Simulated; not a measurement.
# P8Si4, PBE: a self-consistent calculation at fixed positions

Program: an electronic-structure code (development build), plane waves with its own PAW datasets. The cell is a slab in vacuum. It was generated, and needn't be a real material.

## Input

Lengths are in Å, energies in eV and positions fractional. Keys for the starting density, mixing and convergence are left out.

```yaml
crystal:
  lattice:
    - [5.564286, 0.0, 0.0]
    - [0.033614, -12.539134, 0.0]
    - [0.0, 0.0, 13.834894]
  atoms:
    - { symbol: P, position: [0.436731, 0.028284, 0.173899] }
    - { symbol: P, position: [0.900691, 0.569807, 0.011687] }
    - { symbol: P, position: [0.630298, 0.780113, 0.157824] }
    - { symbol: P, position: [0.11806, 0.841319, 0.043889] }
    - { symbol: P, position: [0.616363, 0.368281, 0.108008] }
    - { symbol: P, position: [0.125477, 0.212539, 0.061247] }
    - { symbol: P, position: [0.396201, 0.651415, 0.119437] }
    - { symbol: P, position: [0.910831, 0.949573, 0.052624] }
    - { symbol: Si, position: [0.976175, 0.700968, 0.135341] }
    - { symbol: Si, position: [0.510629, 0.893374, 0.045436] }
    - { symbol: Si, position: [0.012793, 0.40413, 0.056838] }
    - { symbol: Si, position: [0.491831, 0.189322, 0.114083] }
kpoints:
  mp_grid: { grid: [3, 2, 1], shift: [0.0, 0.5, 0.0] }
magnetization:
  spin_polarized: false
scf:
  occupations: { method: fermi_dirac }
  lower_state_search: "off"
hamiltonian:
  pseudopotentials: { kind: paw }
  xc: pbe
basis:
  ecutwfc: 420
```

## Result

- Free energy: -8578.4624 eV per cell, -714.8719 eV per atom (its zero depends on the PAW datasets)
- Energy extrapolated to zero smearing: -8578.3346 eV per cell
- Valence electrons: 56
- k-points at the start of the run: 3
- Spin: not polarised

Electrons near each atom are the smooth valence density's integral over a sphere (radii in Å: P 1.39, Si 1.40). The spheres may overlap, only waves up to 11 Å⁻¹ are summed, and the values aren't ionic charges.

| Atom | Electrons |
|---|---|
| P 1 | 4.30 |
| P 2 | 4.28 |
| P 3 | 4.89 |
| P 4 | 5.27 |
| P 5 | 4.23 |
| P 6 | 4.28 |
| P 7 | 4.35 |
| P 8 | 4.97 |
| Si 9 | 3.49 |
| Si 10 | 3.52 |
| Si 11 | 3.15 |
| Si 12 | 3.44 |

Long-wave Fourier components of the smooth valence density, as its integral over the cell times exp(-iG·r), in electrons:

| h k l | d, Å | Re | Im |
|---|---|---|---|
| 0 0 1 | 13.835 | 42.6 | -27.1 |
| 0 1 0 | 12.539 | 3.56 | 7.19 |
| 0 1 1 | 9.291 | 5.31 | 1.92 |
| 0 1 -1 | 9.291 | -1.92 | 7.83 |
| 0 0 2 | 6.917 | 15.8 | -33.2 |
| 0 2 0 | 6.270 | -3.73 | 3.23 |
| 0 1 2 | 6.057 | 2.34 | -1.63 |
| 0 1 -2 | 6.057 | -4.31 | 3.08 |
| 0 2 1 | 5.711 | -2.19 | 7.57 |
| 0 2 -1 | 5.711 | -2.25 | 0.11 |
| 1 0 0 | 5.564 | -0.24 | 0.74 |
| 1 0 1 | 5.162 | 3.55 | 5.70 |
| 1 0 -1 | 5.162 | 2.96 | -4.87 |
| 1 1 0 | 5.091 | -5.45 | -1.58 |

This state isn't known to be the ground state.
